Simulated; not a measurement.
# PbH4, r2SCAN: a self-consistent calculation at fixed positions

Program: an electronic-structure code (development build), plane waves with its own PAW datasets. The system is an isolated atom, molecule or cluster in a periodic box.

## Input

Lengths are in Å, energies in eV and positions fractional. Keys for the starting density, mixing and convergence are left out.

```yaml
crystal:
  lattice:
    - [10.469546, 0.0, 0.0]
    - [0.0, 10.469546, 0.0]
    - [0.0, 0.0, 10.469546]
  atoms:
    - { symbol: Pb, position: [0.5, 0.5, 0.5] }
    - { symbol: H, position: [0.598454263, 0.598454263, 0.598454263] }
    - { symbol: H, position: [0.598454263, 0.401545737, 0.401545737] }
    - { symbol: H, position: [0.401545737, 0.598454263, 0.401545737] }
    - { symbol: H, position: [0.401545737, 0.401545737, 0.598454263] }
kpoints:
  mp_grid: { grid: [1, 1, 1], shift: [0.0, 0.0, 0.0] }
magnetization:
  spin_polarized: false
scf:
  occupations: { method: fermi_dirac }
  lower_state_search: "off"
hamiltonian:
  pseudopotentials: { kind: paw }
  xc: r2scan
basis:
  ecutwfc: 500
```

## Result

- Free energy: -11982.1374 eV per cell, -2396.4275 eV per atom (its zero depends on the PAW datasets)
- Energy extrapolated to zero smearing: -11982.1374 eV per cell
- Valence electrons: 18
- k-points at the start of the run: 1
- Spin: not polarised

Electrons near each atom are the smooth valence density's integral over a sphere (radii in Å: Pb 1.40, H 0.66). The spheres may overlap, only waves up to 11 Å⁻¹ are summed, and the values aren't ionic charges.

| Atom | Electrons |
|---|---|
| Pb 1 | 12.30 |
| H 2 | 0.63 |
| H 3 | 0.63 |
| H 4 | 0.63 |
| H 5 | 0.63 |

Long-wave Fourier components of the smooth valence density, as its integral over the cell times exp(-iG·r), in electrons:

| h k l | d, Å | Re | Im |
|---|---|---|---|
| 0 0 1 | 10.470 | -16.3 | 0.00 |
| 0 1 0 | 10.470 | -16.3 | 0.00 |
| 1 0 0 | 10.470 | -16.3 | 0.00 |
| 0 1 1 | 7.403 | 14.8 | 0.00 |
| 0 1 -1 | 7.403 | 14.8 | 0.00 |
| 1 0 1 | 7.403 | 14.8 | 0.00 |
| 1 0 -1 | 7.403 | 14.8 | 0.00 |
| 1 1 0 | 7.403 | 14.8 | 0.00 |
| 1 -1 0 | 7.403 | 14.8 | 0.00 |
| 1 1 1 | 6.045 | -13.6 | -0.75 |
| 1 1 -1 | 6.045 | -13.6 | 0.75 |
| 1 -1 1 | 6.045 | -13.6 | 0.75 |
| 1 -1 -1 | 6.045 | -13.6 | -0.75 |
| 0 0 2 | 5.235 | 12.2 | 0.00 |

This state isn't known to be the ground state.
